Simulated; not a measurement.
# Al4P3, PBE: a self-consistent calculation at fixed positions

Program: an electronic-structure code (development build), plane waves with its own PAW datasets. The cell is a crystal's, with a point defect. It was generated, and needn't be a real material.

## Input

Lengths are in Å, energies in eV and positions fractional. Keys for the starting density, mixing and convergence are left out.

```yaml
crystal:
  lattice:
    - [-2.81481, 5.528504, 2.7563]
    - [2.814651, -2.774169, 5.532278]
    - [2.76202, 2.734593, 0.006528]
  atoms:
    - { symbol: Al, position: [0.992836, 0.991835, 0.038995] }
    - { symbol: Al, position: [0.979658, 0.471174, 0.546201] }
    - { symbol: Al, position: [0.505309, 0.736444, 0.772549] }
    - { symbol: Al, position: [0.486773, 0.25428, 0.281548] }
    - { symbol: P, position: [0.12003, 0.693857, 0.967699] }
    - { symbol: P, position: [0.584647, 0.92903, 0.153533] }
    - { symbol: P, position: [0.605421, 0.452347, 0.675321] }
kpoints:
  mp_grid: { grid: [3, 3, 5], shift: [0.0, 0.0, 0.0] }
magnetization:
  spin_polarized: false
scf:
  occupations: { method: tetrahedron }
  lower_state_search: "off"
hamiltonian:
  pseudopotentials: { kind: paw }
  xc: pbe
total_charge: 1
basis:
  ecutwfc: 420
```

## Result

- Free energy: -4421.3445 eV per cell, -631.6206 eV per atom (its zero depends on the PAW datasets)
- Valence electrons: 26
- k-points at the start of the run: 23
- Spin: not polarised

Electrons near each atom are the smooth valence density's integral over a sphere (radii in Å: Al 1.40, P 1.39). The spheres may overlap, only waves up to 11 Å⁻¹ are summed, and the values aren't ionic charges.

| Atom | Electrons |
|---|---|
| Al 1 | 1.69 |
| Al 2 | 1.79 |
| Al 3 | 2.49 |
| Al 4 | 1.92 |
| P 5 | 4.49 |
| P 6 | 4.60 |
| P 7 | 4.73 |

Long-wave Fourier components of the smooth valence density, as its integral over the cell times exp(-iG·r), in electrons:

| h k l | d, Å | Re | Im |
|---|---|---|---|
| 0 1 0 | 6.684 | -1.87 | 4.25 |
| 1 0 0 | 6.409 | -3.80 | 2.03 |
| 1 -1 0 | 5.118 | -2.88 | -1.44 |
| 1 1 0 | 4.253 | 1.04 | 1.74 |
| 0 0 1 | 3.726 | 2.91 | 0.84 |
| 1 0 1 | 3.713 | 1.45 | -1.44 |
| 0 2 0 | 3.342 | 1.44 | 1.77 |
| 0 1 1 | 3.341 | 2.33 | -0.87 |
| 1 -1 1 | 3.311 | 0.06 | 2.53 |
| 1 -2 0 | 3.214 | 1.02 | 6.13 |
| 2 0 0 | 3.204 | 3.97 | -5.81 |
| 1 1 1 | 3.184 | 1.29 | 5.74 |
| 0 1 -1 | 3.174 | 2.47 | 6.66 |
| 2 -1 0 | 3.121 | -1.81 | 0.49 |

This state isn't known to be the ground state.
